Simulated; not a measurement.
# Sm2Al6, PBE: a self-consistent calculation at fixed positions

Program: an electronic-structure code (development build), plane waves with its own PAW datasets. The cell is a known structure type with other elements put in, at an estimated volume. It was generated, and needn't be a real material.

## Input

Lengths are in Å, energies in eV and positions fractional. Keys for the starting density, mixing and convergence are left out.

```yaml
crystal:
  lattice:
    - [4.11779224, 0.0, 0.0]
    - [0.0, 4.11779224, 0.0]
    - [0.0, 0.0, 8.23558449]
  atoms:
    - { symbol: Sm, position: [0.0, 0.0, 0.0], spin: 5.0 }
    - { symbol: Sm, position: [0.0, 0.0, 0.5], spin: -5.0 }
    - { symbol: Al, position: [0.0, 0.5, 0.25] }
    - { symbol: Al, position: [0.0, 0.5, 0.75] }
    - { symbol: Al, position: [0.5, 0.0, 0.25] }
    - { symbol: Al, position: [0.5, 0.0, 0.75] }
    - { symbol: Al, position: [0.5, 0.5, 0.0] }
    - { symbol: Al, position: [0.5, 0.5, 0.5] }
kpoints:
  mp_grid: { grid: [5, 5, 3], shift: [0.5, 0.5, 0.0] }
magnetization:
  spin_polarized: true
scf:
  occupations: { method: fermi_dirac, width: 0.063 }
hamiltonian:
  pseudopotentials: { kind: paw }
  xc: pbe
basis:
  ecutwfc: 420
```

## Result

- Free energy: -19715.6658 eV per cell, -2464.4582 eV per atom (its zero depends on the PAW datasets)
- Energy extrapolated to zero smearing: -19715.5520 eV per cell
- Valence electrons: 50
- k-points at the start of the run: 12
- Spin: collinear
- Total spin moment of the cell: about 0.0 μB

Electrons near each atom are the smooth valence density's integral over a sphere (radii in Å: Sm 1.40, Al 1.40). The spheres may overlap, only waves up to 11 Å⁻¹ are summed, and the values aren't ionic charges. The spin moments are the program's own, from other spheres that don't overlap.

| Atom | Electrons | Spin moment, μB |
|---|---|---|
| Sm 1 | 14.12 | 5.37 |
| Sm 2 | 14.12 | -5.37 |
| Al 3 | 2.22 | 0.00 |
| Al 4 | 2.22 | 0.00 |
| Al 5 | 2.22 | 0.00 |
| Al 6 | 2.22 | 0.00 |
| Al 7 | 2.22 | 0.01 |
| Al 8 | 2.22 | -0.01 |

Long-wave Fourier components of the smooth valence density, as the integral over the cell of the density times exp(-iG·r), in electrons:

| h k l | d, Å | Re | Im |
|---|---|---|---|
| 0 0 2 | 4.118 | 20.0 | 0.00 |
| 0 1 0 | 4.118 | 20.0 | 0.00 |
| 1 0 0 | 4.118 | 20.0 | 0.00 |
| 0 1 2 | 2.912 | 15.9 | 0.00 |
| 0 1 -2 | 2.912 | 15.9 | 0.00 |
| 1 0 2 | 2.912 | 15.9 | 0.00 |
| 1 0 -2 | 2.912 | 15.9 | 0.00 |
| 1 1 0 | 2.912 | 15.9 | 0.00 |
| 1 -1 0 | 2.912 | 15.9 | 0.00 |
| 1 1 2 | 2.377 | 13.4 | 0.00 |
| 1 1 -2 | 2.377 | 13.4 | 0.00 |
| 1 -1 2 | 2.377 | 13.4 | 0.00 |
| 1 -1 -2 | 2.377 | 13.4 | 0.00 |
| 0 0 4 | 2.059 | 9.97 | 0.00 |

This state isn't known to be the ground state. An open f shell has many self-consistent states, and a run often ends in a higher one.
